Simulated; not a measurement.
# Ce2Si2Os2, PBE +U: a self-consistent calculation at fixed positions

Program: an electronic-structure code (development build), plane waves with its own PAW datasets. The cell matches entry 1536483 of the Crystallography Open Database, at 1.028 times its volume per atom.

## Input

Lengths are in Å, energies in eV and positions fractional. Keys for the starting density, mixing and convergence are left out.

```yaml
crystal:
  lattice:
    - [4.19736198, 0.0, 0.0]
    - [0.0, 4.19736198, 0.0]
    - [0.0, 0.0, 7.00704118]
  atoms:
    - { symbol: Ce, position: [0.25, 0.25, 0.679], spin: 1.0 }
    - { symbol: Ce, position: [0.75, 0.75, 0.321], spin: 1.0 }
    - { symbol: Si, position: [0.25, 0.25, 0.175] }
    - { symbol: Si, position: [0.75, 0.75, 0.825] }
    - { symbol: Os, position: [0.75, 0.25, 0.0], spin: 2.0 }
    - { symbol: Os, position: [0.25, 0.75, 0.0], spin: 2.0 }
kpoints:
  mp_grid: { grid: [4, 4, 3], shift: [0.5, 0.5, 0.5] }
magnetization:
  spin_polarized: true
scf:
  occupations: { method: gaussian, width: 0.2021 }
hamiltonian:
  pseudopotentials: { kind: paw }
  xc: pbe
  hubbard:
    projectors: atomic
    sites:
      - { species: Ce, l: f, u_eff: 4.8 }
      - { species: Os, l: d, u_eff: 1.13 }
basis:
  ecutwfc: 420
```

## Result

- Free energy: -37192.1948 eV per cell, -6198.6991 eV per atom (its zero depends on the PAW datasets)
- Energy extrapolated to zero smearing: -37192.1598 eV per cell
- Valence electrons: 64
- k-points at the start of the run: 6
- Spin: collinear
- Total spin moment of the cell: about 2.2 μB

Electrons near each atom are the smooth valence density's integral over a sphere (radii in Å: Ce 1.40, Si 1.40, Os 1.40). The spheres may overlap, only waves up to 11 Å⁻¹ are summed, and the values aren't ionic charges. The spin moments are the program's own, from other spheres that don't overlap.

| Atom | Electrons | Spin moment, μB |
|---|---|---|
| Ce 1 | 9.39 | 1.00 |
| Ce 2 | 9.39 | 1.00 |
| Si 3 | 3.93 | 0.00 |
| Si 4 | 3.93 | 0.00 |
| Os 5 | 15.18 | -0.03 |
| Os 6 | 15.18 | -0.03 |

Long-wave Fourier components of the smooth valence density, as its integral over the cell times exp(-iG·r), in electrons:

| h k l | d, Å | Re | Im |
|---|---|---|---|
| 0 0 1 | 7.007 | 23.2 | 0.00 |
| 0 1 1 | 3.601 | 7.81 | 0.00 |
| 0 1 -1 | 3.601 | -7.81 | 0.00 |
| 1 0 1 | 3.601 | 7.81 | 0.00 |
| 1 0 -1 | 3.601 | -7.81 | 0.00 |
| 0 0 2 | 3.503 | 11.7 | 0.00 |
| 1 1 0 | 2.968 | 6.94 | 0.00 |
| 1 -1 0 | 2.968 | -6.94 | 0.00 |
| 1 1 1 | 2.733 | 19.1 | 0.00 |
| 1 1 -1 | 2.733 | 19.1 | 0.00 |
| 1 -1 1 | 2.733 | -19.1 | 0.00 |
| 1 -1 -1 | 2.733 | -19.1 | 0.00 |
| 0 1 2 | 2.690 | -6.92 | 0.00 |
| 0 1 -2 | 2.690 | 6.92 | 0.00 |

This state isn't known to be the ground state. An open f shell has many self-consistent states, and a run often ends in a higher one.
